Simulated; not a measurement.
# Pb2Ti2O6, r2SCAN +U: a self-consistent calculation at fixed positions

Program: an electronic-structure code (development build), plane waves with its own PAW datasets. The cell matches entry 9011191 of the Crystallography Open Database, at 0.990 times its volume per atom.

## Input

Lengths are in Å, energies in eV and positions fractional. Keys for the starting density, mixing and convergence are left out.

```yaml
crystal:
  lattice:
    - [3.88552252, 0.0, 0.0]
    - [0.0, 3.88552252, 0.0]
    - [0.0, 0.0, 8.30519227]
  atoms:
    - { symbol: Pb, position: [0.0, 0.0, 0.0] }
    - { symbol: Pb, position: [0.0, 0.0, 0.5] }
    - { symbol: Ti, position: [0.5, 0.5, 0.2705] }
    - { symbol: Ti, position: [0.5, 0.5, 0.7705] }
    - { symbol: O, position: [0.5, 0.5, 0.0574] }
    - { symbol: O, position: [0.5, 0.5, 0.5574] }
    - { symbol: O, position: [0.5, 0.0, 0.3104] }
    - { symbol: O, position: [0.5, 0.0, 0.8104] }
    - { symbol: O, position: [0.0, 0.5, 0.3104] }
    - { symbol: O, position: [0.0, 0.5, 0.8104] }
kpoints:
  mp_grid: { grid: [5, 5, 2], shift: [0.5, 0.5, 0.0] }
magnetization:
  spin_polarized: true
scf:
  occupations: { method: fermi_dirac, width: 0.0688 }
hamiltonian:
  pseudopotentials: { kind: paw }
  xc: r2scan
  hubbard:
    projectors: all-electron-ortho-atomic
    sites: [{ species: Ti, l: d, u_eff: 2.56 }]
basis:
  ecutwfc: 500
```

## Result

- Free energy: -32267.4295 eV per cell, -3226.7430 eV per atom (its zero depends on the PAW datasets)
- Energy extrapolated to zero smearing: -32267.4295 eV per cell
- Valence electrons: 88
- k-points at the start of the run: 12
- Spin: collinear, with every site's spin moment under 0.01 μB

Electrons near each atom are the smooth valence density's integral over a sphere (radii in Å: Pb 1.40, Ti 1.40, O 0.95). The spheres may overlap, only waves up to 11 Å⁻¹ are summed, and the values aren't ionic charges.

| Atom | Electrons |
|---|---|
| Pb 1 | 11.84 |
| Pb 2 | 11.84 |
| Ti 3 | 11.96 |
| Ti 4 | 11.96 |
| O 5 | 5.75 |
| O 6 | 5.75 |
| O 7 | 5.77 |
| O 8 | 5.77 |
| O 9 | 5.77 |
| O 10 | 5.77 |

Long-wave Fourier components of the smooth valence density, as its integral over the cell times exp(-iG·r), in electrons:

| h k l | d, Å | Re | Im |
|---|---|---|---|
| 0 0 2 | 4.153 | -4.93 | 11.8 |
| 0 1 0 | 3.885 | -8.57 | 0.00 |
| 1 0 0 | 3.885 | -8.57 | 0.00 |
| 0 1 2 | 2.837 | 20.7 | 2.27 |
| 0 1 -2 | 2.837 | 20.7 | -2.27 |
| 1 0 2 | 2.837 | 20.7 | 2.27 |
| 1 0 -2 | 2.837 | 20.7 | -2.27 |
| 1 1 0 | 2.748 | 18.2 | 0.00 |
| 1 -1 0 | 2.748 | 18.2 | 0.00 |
| 1 1 2 | 2.291 | 15.9 | -12.0 |
| 1 1 -2 | 2.291 | 15.9 | 12.0 |
| 1 -1 2 | 2.291 | 15.9 | -12.0 |
| 1 -1 -2 | 2.291 | 15.9 | 12.0 |
| 0 0 4 | 2.076 | 19.3 | -24.3 |

This state isn't known to be the ground state.
